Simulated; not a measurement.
# Cr2Cl4, r2SCAN: a self-consistent calculation at fixed positions

Program: an electronic-structure code (development build), plane waves with its own PAW datasets. The cell is a known structure type with other elements put in, at an estimated volume. It was generated, and needn't be a real material.

## Input

Lengths are in Å, energies in eV and positions fractional. Keys for the starting density, mixing and convergence are left out.

```yaml
crystal:
  lattice:
    - [6.03224354, 0.0, 0.0]
    - [0.0, 6.03224354, 0.0]
    - [0.0, 0.0, 3.96530541]
  atoms:
    - { symbol: Cr, position: [0.0, 0.0, 0.0], spin: 4.0 }
    - { symbol: Cr, position: [0.5, 0.5, 0.5], spin: 4.0 }
    - { symbol: Cl, position: [0.304, 0.304, 0.0] }
    - { symbol: Cl, position: [0.696, 0.696, 0.0] }
    - { symbol: Cl, position: [0.804, 0.196, 0.5] }
    - { symbol: Cl, position: [0.196, 0.804, 0.5] }
kpoints:
  mp_grid: { grid: [3, 3, 5], shift: [0.0, 0.0, 0.5] }
magnetization:
  spin_polarized: true
scf:
  occupations: { method: fermi_dirac, width: 0.0292 }
hamiltonian:
  pseudopotentials: { kind: paw }
  xc: r2scan
basis:
  ecutwfc: 500
```

## Result

- Free energy: -11107.2959 eV per cell, -1851.2160 eV per atom (its zero depends on the PAW datasets)
- Energy extrapolated to zero smearing: -11107.2907 eV per cell
- Valence electrons: 56
- k-points at the start of the run: 9
- Spin: collinear
- Total spin moment of the cell: about 8.0 μB

Electrons near each atom are the smooth valence density's integral over a sphere (radii in Å: Cr 1.40, Cl 1.28). The spheres may overlap, only waves up to 11 Å⁻¹ are summed, and the values aren't ionic charges. The spin moments are the program's own, from other spheres that don't overlap.

| Atom | Electrons | Spin moment, μB |
|---|---|---|
| Cr 1 | 12.76 | 3.66 |
| Cr 2 | 12.76 | 3.66 |
| Cl 3 | 6.23 | -0.03 |
| Cl 4 | 6.23 | -0.03 |
| Cl 5 | 6.23 | -0.03 |
| Cl 6 | 6.23 | -0.03 |

Long-wave Fourier components of the smooth valence density, as the integral over the cell of the density times exp(-iG·r), in electrons:

| h k l | d, Å | Re | Im |
|---|---|---|---|
| 1 1 0 | 4.265 | 24.2 | 0.00 |
| 1 -1 0 | 4.265 | 24.2 | 0.00 |
| 0 1 1 | 3.313 | 14.4 | 0.00 |
| 0 1 -1 | 3.313 | 14.4 | 0.00 |
| 1 0 1 | 3.313 | 14.4 | 0.00 |
| 1 0 -1 | 3.313 | 14.4 | 0.00 |
| 0 2 0 | 3.016 | 7.86 | 0.00 |
| 2 0 0 | 3.016 | 7.86 | 0.00 |
| 1 1 1 | 2.904 | -11.9 | 0.00 |
| 1 1 -1 | 2.904 | -11.9 | 0.00 |
| 1 -1 1 | 2.904 | 11.9 | 0.00 |
| 1 -1 -1 | 2.904 | 11.9 | 0.00 |
| 1 2 0 | 2.698 | 7.01 | 0.00 |
| 1 -2 0 | 2.698 | -7.01 | 0.00 |

This state isn't known to be the ground state.
